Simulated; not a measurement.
# Ge2Nd2Co2, r2SCAN: a self-consistent calculation at fixed positions

Program: an electronic-structure code (development build), plane waves with its own PAW datasets. The cell matches entry 1528195 of the Crystallography Open Database, at 1.006 times its volume per atom.

## Input

Lengths are in Å, energies in eV and positions fractional. Keys for the starting density, mixing and convergence are left out.

```yaml
crystal:
  lattice:
    - [4.14836221, 0.0, 0.0]
    - [0.0, 4.14836221, 0.0]
    - [0.0, 0.0, 6.79870474]
  atoms:
    - { symbol: Ge, position: [0.0, 0.5, 0.81] }
    - { symbol: Ge, position: [0.5, 0.0, 0.19] }
    - { symbol: Nd, position: [0.0, 0.5, 0.31] }
    - { symbol: Nd, position: [0.5, 0.0, 0.69] }
    - { symbol: Co, position: [0.0, 0.0, 0.0] }
    - { symbol: Co, position: [0.5, 0.5, 0.0] }
kpoints:
  mp_grid: { grid: [4, 4, 3], shift: [0.5, 0.5, 0.5] }
magnetization:
  spin_polarized: false
scf:
  occupations: { method: fermi_dirac }
  lower_state_search: "off"
hamiltonian:
  pseudopotentials: { kind: paw }
  xc: r2scan
basis:
  ecutwfc: 500
```

## Result

- Free energy: -33557.0808 eV per cell, -5592.8468 eV per atom (its zero depends on the PAW datasets)
- Energy extrapolated to zero smearing: -33556.7047 eV per cell
- Valence electrons: 90
- k-points at the start of the run: 6
- Spin: not polarised

Electrons near each atom are the smooth valence density's integral over a sphere (radii in Å: Ge 1.40, Nd 1.40, Co 1.39). The spheres may overlap, only waves up to 11 Å⁻¹ are summed, and the values aren't ionic charges.

| Atom | Electrons |
|---|---|
| Ge 1 | 13.24 |
| Ge 2 | 13.24 |
| Nd 3 | 11.61 |
| Nd 4 | 11.61 |
| Co 5 | 16.87 |
| Co 6 | 16.87 |

Long-wave Fourier components of the smooth valence density, as its integral over the cell times exp(-iG·r), in electrons:

| h k l | d, Å | Re | Im |
|---|---|---|---|
| 0 0 1 | 6.799 | 32.8 | 0.00 |
| 0 1 1 | 3.541 | 0.00 | -5.09 |
| 0 1 -1 | 3.541 | 0.00 | 5.09 |
| 1 0 1 | 3.541 | 0.00 | 5.09 |
| 1 0 -1 | 3.541 | 0.00 | -5.09 |
| 0 0 2 | 3.399 | 0.29 | 0.00 |
| 1 1 0 | 2.933 | -6.77 | 0.00 |
| 1 -1 0 | 2.933 | -6.77 | 0.00 |
| 1 1 1 | 2.693 | 21.3 | 0.00 |
| 1 1 -1 | 2.693 | 21.3 | 0.00 |
| 1 -1 1 | 2.693 | 21.3 | 0.00 |
| 1 -1 -1 | 2.693 | 21.3 | 0.00 |
| 0 1 2 | 2.629 | 0.00 | -19.5 |
| 0 1 -2 | 2.629 | 0.00 | 19.5 |

A later search on this cell and these settings reached a state 2.1 meV per atom lower, so the state above isn't the ground state.
